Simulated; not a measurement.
# ZrBi, r2SCAN: a self-consistent calculation at fixed positions

Program: an electronic-structure code (development build), plane waves with its own PAW datasets. The cell is a known structure type with other elements put in, at an estimated volume, with no exact symmetry. It was generated, and needn't be a real material.

## Input

Lengths are in Å, energies in eV and positions fractional. Keys for the starting density, mixing and convergence are left out.

```yaml
crystal:
  lattice:
    - [-0.04416073, 2.93413765, 2.92719262]
    - [3.04293686, -0.05531265, 2.93834555]
    - [2.99708894, 2.89944267, -0.00946474]
  atoms:
    - { symbol: Zr, position: [0.02433, 0.995377, 0.03509] }
    - { symbol: Bi, position: [0.500575, 0.449444, 0.547777] }
kpoints:
  mp_grid: { grid: [5, 5, 5], shift: [0.5, 0.5, 0.0] }
magnetization:
  spin_polarized: false
scf:
  occupations: { method: fermi_dirac, width: 0.0882 }
  lower_state_search: "off"
hamiltonian:
  pseudopotentials: { kind: paw }
  xc: r2scan
basis:
  ecutwfc: 500
```

## Result

- Free energy: -16606.4263 eV per cell, -8303.2131 eV per atom (its zero depends on the PAW datasets)
- Energy extrapolated to zero smearing: -16606.4086 eV per cell
- Valence electrons: 27
- k-points at the start of the run: 63
- Spin: not polarised

Electrons near each atom are the smooth valence density's integral over a sphere (radii in Å: Zr 1.40, Bi 1.40). The spheres may overlap, only waves up to 11 Å⁻¹ are summed, and the values aren't ionic charges.

| Atom | Electrons |
|---|---|
| Zr 1 | 9.97 |
| Bi 2 | 13.19 |

Long-wave Fourier components of the smooth valence density, as its integral over the cell times exp(-iG·r), in electrons:

| h k l | d, Å | Re | Im |
|---|---|---|---|
| 0 1 0 | 3.476 | -1.88 | -2.70 |
| 1 0 0 | 3.458 | -2.42 | -1.02 |
| 0 0 1 | 3.407 | -2.08 | 1.21 |
| 1 1 1 | 3.392 | -2.70 | -2.41 |
| 0 1 1 | 3.041 | 13.9 | -1.01 |
| 1 0 1 | 2.943 | 12.7 | -4.39 |
| 1 1 0 | 2.937 | 13.0 | 1.65 |
| 1 -1 0 | 2.147 | 8.27 | -2.22 |
| 1 2 1 | 2.113 | 7.88 | 0.48 |
| 1 0 -1 | 2.112 | 8.07 | 1.64 |
| 0 1 -1 | 2.087 | 7.11 | 3.55 |
| 1 1 2 | 2.084 | 7.41 | -3.17 |
| 2 1 1 | 2.072 | 7.58 | -1.55 |
| 0 2 1 | 1.839 | -0.76 | -1.63 |

This state isn't known to be the ground state.
